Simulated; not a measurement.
# TbB2Os2, PBE: a self-consistent calculation at fixed positions

Program: an electronic-structure code (development build), plane waves with its own PAW datasets. The cell is a known structure type with other elements put in, then strained and with its atoms displaced. It was generated, and needn't be a real material.

## Input

Lengths are in Å, energies in eV and positions fractional. Keys for the starting density, mixing and convergence are left out.

```yaml
crystal:
  lattice:
    - [-0.08805, 3.887628, -0.090938]
    - [3.647705, -0.08805, 0.034437]
    - [1.739411, 2.006516, -4.431052]
  atoms:
    - { symbol: Tb, position: [0.992262, 0.997989, 0.991397] }
    - { symbol: B, position: [0.364251, 0.40966, 0.245187] }
    - { symbol: B, position: [0.630554, 0.625539, 0.742306] }
    - { symbol: Os, position: [0.753834, 0.264126, 0.486282] }
    - { symbol: Os, position: [0.233789, 0.716916, 0.509031] }
kpoints:
  mp_grid: { grid: [5, 5, 4], shift: [0.0, 0.5, 0.5] }
magnetization:
  spin_polarized: false
scf:
  occupations: { method: fermi_dirac }
  lower_state_search: "off"
hamiltonian:
  pseudopotentials: { kind: paw }
  xc: pbe
basis:
  ecutwfc: 420
```

## Result

- Free energy: -33020.0315 eV per cell, -6604.0063 eV per atom (its zero depends on the PAW datasets)
- Energy extrapolated to zero smearing: -33019.6654 eV per cell
- Valence electrons: 57
- k-points at the start of the run: 50
- Spin: not polarised

Electrons near each atom are the smooth valence density's integral over a sphere (radii in Å: Tb 1.40, B 1.15, Os 1.40). The spheres may overlap, only waves up to 11 Å⁻¹ are summed, and the values aren't ionic charges.

| Atom | Electrons |
|---|---|
| Tb 1 | 17.22 |
| B 2 | 3.24 |
| B 3 | 3.20 |
| Os 4 | 15.51 |
| Os 5 | 15.57 |

Long-wave Fourier components of the smooth valence density, as its integral over the cell times exp(-iG·r), in electrons:

| h k l | d, Å | Re | Im |
|---|---|---|---|
| 0 0 1 | 4.399 | -9.56 | 0.44 |
| 1 0 1 | 3.614 | 10.8 | 1.23 |
| 1 0 0 | 3.491 | 12.0 | 0.65 |
| 0 1 0 | 3.387 | 7.13 | 0.27 |
| 0 1 1 | 3.347 | 12.2 | 1.11 |
| 1 -1 0 | 2.720 | -3.23 | 1.06 |
| 1 1 1 | 2.598 | -2.81 | -0.70 |
| 1 0 2 | 2.394 | 9.54 | 1.52 |
| 1 -1 1 | 2.362 | 22.9 | 0.79 |
| 0 1 -1 | 2.304 | 12.9 | -0.41 |
| 1 0 -1 | 2.289 | 8.51 | -0.12 |
| 1 -1 -1 | 2.268 | 21.2 | -0.66 |
| 0 1 2 | 2.266 | 9.99 | 1.02 |
| 1 1 2 | 2.256 | 21.0 | 3.12 |

This state isn't known to be the ground state.
